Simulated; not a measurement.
# In2Br2, r2SCAN: a self-consistent calculation at fixed positions

Program: an electronic-structure code (development build), plane waves with its own PAW datasets. The cell is a known structure type with other elements put in, then strained and with its atoms displaced. It was generated, and needn't be a real material.

## Input

Lengths are in Å, energies in eV and positions fractional. Keys for the starting density, mixing and convergence are left out.

```yaml
crystal:
  lattice:
    - [4.575815, 0.081475, 0.016572]
    - [2.178474, -5.734139, -0.011108]
    - [-0.01713, -0.014926, -4.595403]
  atoms:
    - { symbol: In, position: [0.377183, 0.220834, 0.743885] }
    - { symbol: In, position: [0.639234, 0.839653, 0.239231] }
    - { symbol: Br, position: [0.23277, 0.648287, 0.800492] }
    - { symbol: Br, position: [0.806479, 0.254137, 0.240119] }
kpoints:
  mp_grid: { grid: [4, 3, 4], shift: [0.5, 0.5, 0.0] }
magnetization:
  spin_polarized: false
scf:
  occupations: { method: fermi_dirac }
  lower_state_search: "off"
hamiltonian:
  pseudopotentials: { kind: paw }
  xc: r2scan
basis:
  ecutwfc: 500
```

## Result

- Free energy: -16811.7680 eV per cell, -4202.9420 eV per atom (its zero depends on the PAW datasets)
- Energy extrapolated to zero smearing: -16811.7679 eV per cell
- Valence electrons: 40
- k-points at the start of the run: 24
- Spin: not polarised

Electrons near each atom are the smooth valence density's integral over a sphere (radii in Å: In 1.40, Br 1.40). The spheres may overlap, only waves up to 11 Å⁻¹ are summed, and the values aren't ionic charges.

| Atom | Electrons |
|---|---|
| In 1 | 11.39 |
| In 2 | 11.29 |
| Br 3 | 6.15 |
| Br 4 | 6.10 |

Long-wave Fourier components of the smooth valence density, as the integral over the cell of the density times exp(-iG·r), in electrons:

| h k l | d, Å | Re | Im |
|---|---|---|---|
| 0 1 0 | 5.772 | 4.38 | -2.55 |
| 0 0 1 | 4.595 | 2.08 | -0.21 |
| 1 0 0 | 4.306 | -11.0 | 0.42 |
| 1 1 0 | 4.199 | -9.71 | 5.53 |
| 0 1 1 | 3.606 | 8.57 | -3.51 |
| 0 1 -1 | 3.584 | -9.54 | 6.51 |
| 1 0 -1 | 3.157 | -17.4 | 1.22 |
| 1 0 1 | 3.128 | 17.3 | -1.56 |
| 1 1 -1 | 3.107 | 9.22 | -0.20 |
| 1 1 1 | 3.093 | -7.98 | 0.90 |
| 1 -1 0 | 2.999 | 1.20 | 3.28 |
| 1 2 0 | 2.893 | -3.81 | -2.04 |
| 0 2 0 | 2.886 | -13.2 | 1.39 |
| 1 -1 -1 | 2.523 | -11.8 | -0.83 |

This state isn't known to be the ground state.
